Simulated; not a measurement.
# BaMoP2O8, PBE: a self-consistent calculation at fixed positions

Program: an electronic-structure code (development build), plane waves with its own PAW datasets. The cell is strained, with displaced atoms. It was generated, and needn't be a real material.

## Input

Lengths are in Å, energies in eV and positions fractional. Keys for the starting density, mixing and convergence are left out.

```yaml
crystal:
  lattice:
    - [4.299464, 2.5658, 0.099845]
    - [4.287596, -2.547329, 0.091351]
    - [0.499492, -0.011076, -7.537746]
  atoms:
    - { symbol: Ba, position: [0.983847, 0.026749, 0.003287] }
    - { symbol: Mo, position: [0.975129, 0.000804, 0.48833] }
    - { symbol: P, position: [0.622031, 0.620814, 0.708345] }
    - { symbol: P, position: [0.3458, 0.393222, 0.296895] }
    - { symbol: O, position: [0.259627, 0.764861, 0.682853] }
    - { symbol: O, position: [0.240747, 0.707294, 0.3148] }
    - { symbol: O, position: [0.742674, 0.247567, 0.30346] }
    - { symbol: O, position: [0.759451, 0.279753, 0.697009] }
    - { symbol: O, position: [0.77818, 0.738104, 0.562122] }
    - { symbol: O, position: [0.249041, 0.212891, 0.444827] }
    - { symbol: O, position: [0.666631, 0.688916, 0.880466] }
    - { symbol: O, position: [0.316759, 0.305052, 0.116427] }
kpoints:
  mp_grid: { grid: [4, 4, 3], shift: [0.5, 0.0, 0.5] }
magnetization:
  spin_polarized: false
scf:
  occupations: { method: fermi_dirac }
  lower_state_search: "off"
hamiltonian:
  pseudopotentials: { kind: paw }
  xc: pbe
basis:
  ecutwfc: 420
```

## Result

- Free energy: -16961.8408 eV per cell, -1413.4867 eV per atom (its zero depends on the PAW datasets)
- Energy extrapolated to zero smearing: -16961.7136 eV per cell
- Valence electrons: 82
- k-points at the start of the run: 24
- Spin: not polarised

Electrons near each atom are the smooth valence density's integral over a sphere (radii in Å: Ba 1.40, Mo 1.40, P 1.39, O 0.95). The spheres may overlap, only waves up to 11 Å⁻¹ are summed, and the values aren't ionic charges.

| Atom | Electrons |
|---|---|
| Ba 1 | 7.35 |
| Mo 2 | 13.29 |
| P 3 | 10.14 |
| P 4 | 9.64 |
| O 5 | 5.87 |
| O 6 | 6.12 |
| O 7 | 5.85 |
| O 8 | 5.99 |
| O 9 | 5.87 |
| O 10 | 5.81 |
| O 11 | 6.02 |
| O 12 | 5.92 |

Long-wave Fourier components of the smooth valence density, as its integral over the cell times exp(-iG·r), in electrons:

| h k l | d, Å | Re | Im |
|---|---|---|---|
| 0 0 1 | 7.547 | -17.2 | -0.66 |
| 1 0 0 | 4.401 | 8.27 | 1.46 |
| 0 1 0 | 4.383 | 6.75 | -0.90 |
| 1 1 0 | 4.290 | 18.3 | -0.21 |
| 1 0 1 | 3.835 | -20.9 | -1.33 |
| 0 1 1 | 3.833 | -19.5 | -2.30 |
| 1 1 1 | 3.802 | 5.56 | -1.86 |
| 0 0 2 | 3.773 | 3.67 | 0.86 |
| 1 0 -1 | 3.770 | 5.33 | 1.08 |
| 0 1 -1 | 3.750 | 6.82 | -0.91 |
| 1 1 -1 | 3.661 | -19.3 | -1.04 |
| 1 1 2 | 2.897 | -5.50 | 2.18 |
| 0 1 2 | 2.896 | 12.2 | 0.96 |
| 1 0 2 | 2.893 | 10.8 | 0.31 |

This state isn't known to be the ground state.
